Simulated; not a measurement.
# F5TiRb2K, a composed functional: a self-consistent calculation at fixed positions

Program: an electronic-structure code (development build), plane waves with its own PAW datasets. The cell is a crystal's, with a point defect. It was generated, and needn't be a real material.

## Input

Lengths are in Å, energies in eV and positions fractional. Keys for the starting density, mixing and convergence are left out.

```yaml
crystal:
  lattice:
    - [0.002347, 4.419503, 4.393881]
    - [4.310569, 0.038648, 4.357581]
    - [4.365799, 4.438433, -0.016582]
  atoms:
    - { symbol: F, position: [0.789756, 0.2221, 0.211111] }
    - { symbol: F, position: [0.222967, 0.773694, 0.229913] }
    - { symbol: F, position: [0.777749, 0.220941, 0.771615] }
    - { symbol: F, position: [0.219886, 0.227495, 0.760708] }
    - { symbol: F, position: [0.773855, 0.794062, 0.217278] }
    - { symbol: Ti, position: [0.982092, 0.017799, 0.999343] }
    - { symbol: Rb, position: [0.241058, 0.262707, 0.243715] }
    - { symbol: Rb, position: [0.76095, 0.749759, 0.73176] }
    - { symbol: K, position: [0.477914, 0.499533, 0.518772] }
kpoints:
  mp_grid: { grid: [4, 4, 4], shift: [0.5, 0.0, 0.0] }
magnetization:
  spin_polarized: false
scf:
  occupations: { method: fermi_dirac, width: 0.0166 }
  lower_state_search: "off"
hamiltonian:
  pseudopotentials: { kind: paw }
  xc: { exchange: pbe, correlation: lda }
basis:
  ecutwfc: 420
```

## Result

- Free energy: -14798.7273 eV per cell, -1644.3030 eV per atom (its zero depends on the PAW datasets)
- Energy extrapolated to zero smearing: -14798.7191 eV per cell
- Valence electrons: 74
- k-points at the start of the run: 32
- Spin: not polarised

Electrons near each atom are the smooth valence density's integral over a sphere (radii in Å: F 0.96, Ti 1.40, Rb 1.40, K 1.40). The spheres may overlap, only waves up to 11 Å⁻¹ are summed, and the values aren't ionic charges.

| Atom | Electrons |
|---|---|
| F 1 | 6.79 |
| F 2 | 6.73 |
| F 3 | 6.76 |
| F 4 | 6.75 |
| F 5 | 6.75 |
| Ti 6 | 11.87 |
| Rb 7 | 7.47 |
| Rb 8 | 7.47 |
| K 9 | 7.97 |

Long-wave Fourier components of the smooth valence density, as its integral over the cell times exp(-iG·r), in electrons:

| h k l | d, Å | Re | Im |
|---|---|---|---|
| 0 0 1 | 5.089 | 7.22 | -5.32 |
| 1 1 1 | 5.062 | 8.84 | -6.39 |
| 1 0 0 | 5.059 | 9.42 | 6.23 |
| 0 1 0 | 5.003 | 7.93 | -7.41 |
| 1 0 1 | 4.409 | 10.6 | 1.43 |
| 1 1 0 | 4.384 | 11.0 | 1.76 |
| 0 1 1 | 4.337 | 23.0 | -4.47 |
| 2 1 1 | 3.116 | 5.93 | 0.91 |
| 1 1 2 | 3.112 | 16.5 | -0.68 |
| 1 0 -1 | 3.102 | 16.6 | 4.57 |
| 0 1 -1 | 3.102 | 5.63 | -0.33 |
| 1 -1 0 | 3.072 | 16.2 | 6.08 |
| 1 2 1 | 3.064 | 16.9 | -1.77 |
| 2 1 2 | 2.663 | 1.44 | -4.15 |

This state isn't known to be the ground state.
